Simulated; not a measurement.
# Cu5Y, PBE: a self-consistent calculation at fixed positions

Program: an electronic-structure code (development build), plane waves with its own PAW datasets. The cell is a slab in vacuum. It was generated, and needn't be a real material.

## Input

Lengths are in Å, energies in eV and positions fractional. Keys for the starting density, mixing and convergence are left out.

```yaml
crystal:
  lattice:
    - [8.563556, 0.0, 0.0]
    - [0.019526, 4.192425, 0.0]
    - [0.0, 0.0, 12.399512]
  atoms:
    - { symbol: Cu, position: [0.455901, 0.989526, 0.050395] }
    - { symbol: Cu, position: [0.791273, 0.976443, 0.055536] }
    - { symbol: Cu, position: [0.613558, 0.45877, 0.041273] }
    - { symbol: Cu, position: [0.38341, 0.467461, 0.153048] }
    - { symbol: Cu, position: [0.857376, 0.457768, 0.140327] }
    - { symbol: "Y", position: [0.132452, 0.02171, 0.048705] }
kpoints:
  mp_grid: { grid: [2, 4, 1], shift: [0.5, 0.5, 0.0] }
magnetization:
  spin_polarized: false
scf:
  occupations: { method: cold, width: 0.0357 }
hamiltonian:
  pseudopotentials: { kind: paw }
  xc: pbe
basis:
  ecutwfc: 420
```

## Result

- Free energy: -36968.6404 eV per cell, -6161.4401 eV per atom (its zero depends on the PAW datasets)
- Energy extrapolated to zero smearing: -36968.6404 eV per cell
- Valence electrons: 106
- k-points at the start of the run: 4
- Spin: not polarised

Electrons near each atom are the smooth valence density's integral over a sphere (radii in Å: Cu 1.40, Y 1.40). The spheres may overlap, only waves up to 11 Å⁻¹ are summed, and the values aren't ionic charges.

| Atom | Electrons |
|---|---|
| Cu 1 | 18.40 |
| Cu 2 | 18.39 |
| Cu 3 | 18.46 |
| Cu 4 | 18.27 |
| Cu 5 | 18.31 |
| Y 6 | 8.66 |

Long-wave Fourier components of the smooth valence density, as its integral over the cell times exp(-iG·r), in electrons:

| h k l | d, Å | Re | Im |
|---|---|---|---|
| 0 0 1 | 12.399 | 85.7 | -49.8 |
| 1 0 0 | 8.563 | -22.5 | 19.7 |
| 1 0 1 | 7.046 | -13.6 | 26.4 |
| 1 0 -1 | 7.046 | -26.3 | 11.0 |
| 0 0 2 | 6.200 | 41.0 | -69.8 |
| 1 0 2 | 5.022 | -2.08 | 26.8 |
| 1 0 -2 | 5.022 | -26.7 | 3.60 |
| 2 0 0 | 4.282 | -0.50 | 26.2 |
| 0 1 0 | 4.192 | -8.28 | -9.28 |
| 0 0 3 | 4.133 | 3.42 | -56.8 |
| 2 0 1 | 4.047 | 24.8 | 14.8 |
| 2 0 -1 | 4.047 | -24.4 | 11.8 |
| 0 1 1 | 3.972 | -3.69 | 10.2 |
| 0 1 -1 | 3.972 | 8.64 | -22.6 |

This state isn't known to be the ground state.
